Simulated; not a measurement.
# Tm2O2Cl2, a composed functional: a self-consistent calculation at fixed positions

Program: an electronic-structure code (development build), plane waves with its own PAW datasets. The cell is a known structure type with other elements put in, at an estimated volume. It was generated, and needn't be a real material.

## Input

Lengths are in Å, energies in eV and positions fractional. Keys for the starting density, mixing and convergence are left out.

```yaml
crystal:
  lattice:
    - [4.035643, 0.0, 0.0]
    - [0.0, 4.035643, 0.0]
    - [0.0, 0.0, 6.832025]
  atoms:
    - { symbol: Tm, position: [0.0, 0.5, 0.18], spin: 2.0 }
    - { symbol: Tm, position: [0.5, 0.0, 0.82], spin: -2.0 }
    - { symbol: O, position: [0.0, 0.0, 0.0] }
    - { symbol: O, position: [0.5, 0.5, 0.0] }
    - { symbol: Cl, position: [0.0, 0.5, 0.64] }
    - { symbol: Cl, position: [0.5, 0.0, 0.36] }
kpoints:
  mp_grid: { grid: [5, 5, 3], shift: [0, 0, 0] }
magnetization:
  spin_polarized: true
scf:
  occupations: { method: fermi_dirac }
hamiltonian:
  pseudopotentials: { kind: paw }
  xc:
    exchange: pbe
    correlation: pbe
    exx: { coeff: 0.371, omega: 0.196 }
basis:
  ecutwfc: 420
```

## Result

- Free energy: -29129.9597 eV per cell, -4854.9933 eV per atom (its zero depends on the PAW datasets)
- Energy extrapolated to zero smearing: -29129.9597 eV per cell
- Valence electrons: 72
- k-points at the start of the run: 12
- Spin: collinear
- Total spin moment of the cell: about 0.0 μB

Electrons near each atom are the smooth valence density's integral over a sphere (radii in Å: Tm 1.40, O 0.95, Cl 1.28). The spheres may overlap, only waves up to 11 Å⁻¹ are summed, and the values aren't ionic charges. The spin moments are the program's own, from other spheres that don't overlap.

| Atom | Electrons | Spin moment, μB |
|---|---|---|
| Tm 1 | 20.44 | 1.99 |
| Tm 2 | 20.44 | -1.99 |
| O 3 | 5.71 | 0.00 |
| O 4 | 5.71 | 0.00 |
| Cl 5 | 6.27 | 0.00 |
| Cl 6 | 6.27 | 0.00 |

Long-wave Fourier components of the smooth valence density, as its integral over the cell times exp(-iG·r), in electrons:

| h k l | d, Å | Re | Im |
|---|---|---|---|
| 0 0 1 | 6.832 | 21.5 | 0.00 |
| 0 1 1 | 3.475 | 0.00 | 23.7 |
| 0 1 -1 | 3.475 | 0.00 | -23.7 |
| 1 0 1 | 3.475 | 0.00 | -23.7 |
| 1 0 -1 | 3.475 | 0.00 | 23.7 |
| 0 0 2 | 3.416 | -12.6 | 0.00 |
| 1 1 0 | 2.854 | -27.8 | 0.00 |
| 1 -1 0 | 2.854 | -27.8 | 0.00 |
| 1 1 1 | 2.633 | -0.17 | 0.00 |
| 1 1 -1 | 2.633 | -0.17 | 0.00 |
| 1 -1 1 | 2.633 | -0.17 | 0.00 |
| 1 -1 -1 | 2.633 | -0.17 | 0.00 |
| 0 1 2 | 2.607 | 0.00 | 27.5 |
| 0 1 -2 | 2.607 | 0.00 | -27.5 |

This state isn't known to be the ground state. An open f shell has many self-consistent states, and a run often ends in a higher one.
